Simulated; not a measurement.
# Cu2Al2Br8, PBE: a self-consistent calculation at fixed positions

Program: an electronic-structure code (development build), plane waves with its own PAW datasets. The cell is strained, with displaced atoms. It was generated, and needn't be a real material.

## Input

Lengths are in Å, energies in eV and positions fractional. Keys for the starting density, mixing and convergence are left out.

```yaml
crystal:
  lattice:
    - [5.949328, 0.066356, -0.053073]
    - [0.066356, 5.780655, 0.086945]
    - [-0.098186, 0.160852, 10.780518]
  atoms:
    - { symbol: Cu, position: [0.484614, 0.497214, 0.500256] }
    - { symbol: Cu, position: [0.462731, 0.501267, 0.007795] }
    - { symbol: Al, position: [0.513229, 0.008886, 0.25023] }
    - { symbol: Al, position: [0.002172, 0.498033, 0.731399] }
    - { symbol: Br, position: [0.753074, 0.20735, 0.362109] }
    - { symbol: Br, position: [0.222293, 0.264686, 0.616272] }
    - { symbol: Br, position: [0.228508, 0.783172, 0.382269] }
    - { symbol: Br, position: [0.767412, 0.782001, 0.619812] }
    - { symbol: Br, position: [0.735597, 0.767864, 0.116979] }
    - { symbol: Br, position: [0.24972, 0.712542, 0.879773] }
    - { symbol: Br, position: [0.271566, 0.280733, 0.148617] }
    - { symbol: Br, position: [0.767083, 0.271032, 0.878314] }
kpoints:
  mp_grid: { grid: [3, 3, 2], shift: [0.0, 0.0, 0.5] }
magnetization:
  spin_polarized: false
scf:
  occupations: { method: fermi_dirac }
  lower_state_search: "off"
hamiltonian:
  pseudopotentials: { kind: paw }
  xc: pbe
basis:
  ecutwfc: 420
```

## Result

- Free energy: -36599.8888 eV per cell, -3049.9907 eV per atom (its zero depends on the PAW datasets)
- Energy extrapolated to zero smearing: -36599.8888 eV per cell
- Valence electrons: 100
- k-points at the start of the run: 9
- Spin: not polarised

Electrons near each atom are the smooth valence density's integral over a sphere (radii in Å: Cu 1.40, Al 1.40, Br 1.40). The spheres may overlap, only waves up to 11 Å⁻¹ are summed, and the values aren't ionic charges.

| Atom | Electrons |
|---|---|
| Cu 1 | 18.23 |
| Cu 2 | 18.69 |
| Al 3 | 2.25 |
| Al 4 | 2.10 |
| Br 5 | 6.16 |
| Br 6 | 6.16 |
| Br 7 | 6.06 |
| Br 8 | 6.07 |
| Br 9 | 6.09 |
| Br 10 | 6.21 |
| Br 11 | 6.19 |
| Br 12 | 6.06 |

Long-wave Fourier components of the smooth valence density, as the integral over the cell of the density times exp(-iG·r), in electrons:

| h k l | d, Å | Re | Im |
|---|---|---|---|
| 0 0 1 | 10.775 | -0.74 | -2.08 |
| 1 0 0 | 5.947 | -32.7 | -5.53 |
| 0 1 0 | 5.778 | -34.2 | -0.28 |
| 0 0 2 | 5.388 | 31.2 | -1.77 |
| 1 0 -1 | 5.248 | -1.41 | -6.66 |
| 1 0 1 | 5.167 | -2.16 | 4.42 |
| 0 1 1 | 5.157 | -4.44 | -3.74 |
| 0 1 -1 | 5.029 | -2.36 | 5.10 |
| 1 1 0 | 4.193 | 30.2 | 9.02 |
| 1 -1 0 | 4.097 | 30.3 | 8.61 |
| 1 0 -2 | 4.030 | -31.2 | -7.33 |
| 0 1 2 | 4.001 | -31.8 | 4.67 |
| 1 0 2 | 3.957 | -31.2 | -2.91 |
| 1 1 1 | 3.919 | 1.98 | 0.91 |

This state isn't known to be the ground state.
